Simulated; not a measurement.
# Be2Co4, r2SCAN: a self-consistent calculation at fixed positions

Program: an electronic-structure code (development build), plane waves with its own PAW datasets. The cell is a known structure type with other elements put in, at an estimated volume. It was generated, and needn't be a real material.

## Input

Lengths are in Å, energies in eV and positions fractional. Keys for the starting density, mixing and convergence are left out.

```yaml
crystal:
  lattice:
    - [0.0, 3.098223, 3.098223]
    - [3.098223, 0.0, 3.098223]
    - [3.098223, 3.098223, 0.0]
  atoms:
    - { symbol: Be, position: [0.0, 0.0, 0.0] }
    - { symbol: Be, position: [0.25, 0.25, 0.25] }
    - { symbol: Co, position: [0.625, 0.625, 0.625] }
    - { symbol: Co, position: [0.125, 0.625, 0.625] }
    - { symbol: Co, position: [0.625, 0.625, 0.125] }
    - { symbol: Co, position: [0.625, 0.125, 0.625] }
kpoints:
  mp_grid: { grid: [5, 5, 5], shift: [0.0, 0.0, 0.0] }
magnetization:
  spin_polarized: false
scf:
  occupations: { method: fermi_dirac }
  lower_state_search: "off"
hamiltonian:
  pseudopotentials: { kind: paw }
  xc: r2scan
basis:
  ecutwfc: 500
```

## Result

- Free energy: -20709.5529 eV per cell, -3451.5921 eV per atom (its zero depends on the PAW datasets)
- Energy extrapolated to zero smearing: -20709.4381 eV per cell
- Valence electrons: 72
- k-points at the start of the run: 10
- Spin: not polarised

Electrons near each atom are the smooth valence density's integral over a sphere (radii in Å: Be 1.31, Co 1.39). The spheres may overlap, only waves up to 11 Å⁻¹ are summed, and the values aren't ionic charges.

| Atom | Electrons |
|---|---|
| Be 1 | 1.86 |
| Be 2 | 1.86 |
| Co 3 | 17.76 |
| Co 4 | 17.76 |
| Co 5 | 17.76 |
| Co 6 | 17.76 |

Long-wave Fourier components of the smooth valence density, as its integral over the cell times exp(-iG·r), in electrons:

| h k l | d, Å | Re | Im |
|---|---|---|---|
| 0 1 0 | 3.578 | -18.5 | 18.5 |
| 1 0 0 | 3.578 | -18.5 | 18.5 |
| 1 1 1 | 3.578 | -18.5 | -18.5 |
| 0 0 1 | 3.578 | -18.5 | 18.5 |
| 1 2 1 | 2.191 | 0.16 | 0.00 |
| 2 1 1 | 2.191 | 0.16 | 0.00 |
| 0 1 -1 | 2.191 | 0.16 | 0.00 |
| 1 0 -1 | 2.191 | 0.16 | 0.00 |
| 1 1 2 | 2.191 | 0.16 | 0.00 |
| 1 -1 0 | 2.191 | 0.16 | 0.00 |
| 0 1 2 | 1.868 | 12.7 | 12.7 |
| 0 2 1 | 1.868 | 12.7 | 12.7 |
| 1 0 2 | 1.868 | 12.7 | 12.7 |
| 1 2 2 | 1.868 | 12.7 | -12.7 |

This state isn't known to be the ground state.
